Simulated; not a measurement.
# Si, a composed functional: a self-consistent calculation at fixed positions

Program: an electronic-structure code (development build), plane waves with its own PAW datasets. The system is an isolated atom, molecule or cluster in a periodic box.

## Input

Lengths are in Å, energies in eV and positions fractional. Keys for the starting density, mixing and convergence are left out.

```yaml
crystal:
  lattice:
    - [8.266511, 0.0, 0.0]
    - [0.0, 8.266511, 0.0]
    - [0.0, 0.0, 8.266511]
  atoms:
    - { symbol: Si, position: [0.5, 0.5, 0.5], spin: 1.0 }
kpoints:
  mp_grid: { grid: [1, 1, 1], shift: [0.0, 0.0, 0.0] }
magnetization:
  spin_polarized: true
scf:
  occupations: { method: fermi_dirac }
hamiltonian:
  pseudopotentials: { kind: paw }
  xc:
    exchange: { pbe: { weight: 1.0, kappa: 1.146, mu: 0.1136 } }
    correlation: pbe
basis:
  ecutwfc: 420
total_charge: 1
```

## Result

- Free energy: -607.7580 eV per cell, -607.7580 eV per atom (its zero depends on the PAW datasets)
- Energy extrapolated to zero smearing: -607.6626 eV per cell
- Valence electrons: 3
- k-points at the start of the run: 1
- Spin: collinear
- Total spin moment of the cell: about 1.0 μB

Electrons near each atom are the smooth valence density's integral over a sphere (radii in Å: Si 1.40). The spheres may overlap, only waves up to 11 Å⁻¹ are summed, and the values aren't ionic charges. The spin moments are the program's own, from other spheres that don't overlap.

| Atom | Electrons | Spin moment, μB |
|---|---|---|
| Si 1 | 2.21 | 1.00 |

Long-wave Fourier components of the smooth valence density, as its integral over the cell times exp(-iG·r), in electrons:

| h k l | d, Å | Re | Im |
|---|---|---|---|
| 0 0 1 | 8.267 | -2.58 | 0.00 |
| 0 1 0 | 8.267 | -2.58 | 0.00 |
| 1 0 0 | 8.267 | -2.58 | 0.00 |
| 0 1 1 | 5.845 | 2.22 | 0.00 |
| 0 1 -1 | 5.845 | 2.22 | 0.00 |
| 1 0 1 | 5.845 | 2.22 | 0.00 |
| 1 0 -1 | 5.845 | 2.22 | 0.00 |
| 1 1 0 | 5.845 | 2.22 | 0.00 |
| 1 -1 0 | 5.845 | 2.22 | 0.00 |
| 1 1 1 | 4.773 | -1.91 | 0.00 |
| 1 1 -1 | 4.773 | -1.91 | 0.00 |
| 1 -1 1 | 4.773 | -1.91 | 0.00 |
| 1 -1 -1 | 4.773 | -1.91 | 0.00 |
| 0 0 2 | 4.133 | 1.64 | 0.00 |

This state isn't known to be the ground state.
